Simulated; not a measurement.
# Ba2LuOsO6, a composed functional: a self-consistent calculation at fixed positions

Program: an electronic-structure code (development build), plane waves with its own PAW datasets. The cell is a known structure type with other elements put in, at an estimated volume. It was generated, and needn't be a real material.

## Input

Lengths are in Å, energies in eV and positions fractional. Keys for the starting density, mixing and convergence are left out.

```yaml
crystal:
  lattice:
    - [0.0, 4.222934, 4.222934]
    - [4.222934, 0.0, 4.222934]
    - [4.222934, 4.222934, 0.0]
  atoms:
    - { symbol: Ba, position: [0.25, 0.25, 0.25] }
    - { symbol: Ba, position: [0.75, 0.75, 0.75] }
    - { symbol: Lu, position: [0.5, 0.5, 0.5] }
    - { symbol: Os, position: [0.0, 0.0, 0.0] }
    - { symbol: O, position: [0.767, 0.233, 0.233] }
    - { symbol: O, position: [0.233, 0.767, 0.233] }
    - { symbol: O, position: [0.233, 0.767, 0.767] }
    - { symbol: O, position: [0.767, 0.233, 0.767] }
    - { symbol: O, position: [0.233, 0.233, 0.767] }
    - { symbol: O, position: [0.767, 0.767, 0.233] }
kpoints:
  mp_grid: { grid: [4, 4, 4], shift: [0.0, 0.0, 0.0] }
magnetization:
  spin_polarized: false
scf:
  occupations: { method: gaussian, width: 0.0484 }
  lower_state_search: "off"
hamiltonian:
  pseudopotentials: { kind: paw }
  xc: { exchange: r2scan, correlation: pbe }
basis:
  ecutwfc: 500
```

## Result

- Free energy: -41487.8639 eV per cell, -4148.7864 eV per atom (its zero depends on the PAW datasets)
- Energy extrapolated to zero smearing: -41487.8588 eV per cell
- Valence electrons: 97
- k-points at the start of the run: 8
- Spin: not polarised

Electrons near each atom are the smooth valence density's integral over a sphere (radii in Å: Ba 1.40, Lu 1.40, Os 1.40, O 0.95). The spheres may overlap, only waves up to 11 Å⁻¹ are summed, and the values aren't ionic charges.

| Atom | Electrons |
|---|---|
| Ba 1 | 7.34 |
| Ba 2 | 7.34 |
| Lu 3 | 23.01 |
| Os 4 | 15.47 |
| O 5 | 5.73 |
| O 6 | 5.73 |
| O 7 | 5.73 |
| O 8 | 5.73 |
| O 9 | 5.73 |
| O 10 | 5.73 |

Long-wave Fourier components of the smooth valence density, as its integral over the cell times exp(-iG·r), in electrons:

| h k l | d, Å | Re | Im |
|---|---|---|---|
| 0 0 1 | 4.876 | -5.16 | 0.00 |
| 0 1 0 | 4.876 | -5.16 | 0.00 |
| 1 0 0 | 4.876 | -5.16 | 0.00 |
| 1 1 1 | 4.876 | -5.16 | 0.00 |
| 0 1 1 | 4.223 | 31.4 | 0.00 |
| 1 0 1 | 4.223 | 31.4 | 0.00 |
| 1 1 0 | 4.223 | 31.4 | 0.00 |
| 0 1 -1 | 2.986 | 24.0 | 0.00 |
| 1 0 -1 | 2.986 | 24.0 | 0.00 |
| 1 1 2 | 2.986 | 24.0 | 0.00 |
| 1 2 1 | 2.986 | 24.0 | 0.00 |
| 1 -1 0 | 2.986 | 24.0 | 0.00 |
| 2 1 1 | 2.986 | 24.0 | 0.00 |
| 0 1 2 | 2.546 | -8.94 | 0.00 |

This state isn't known to be the ground state.
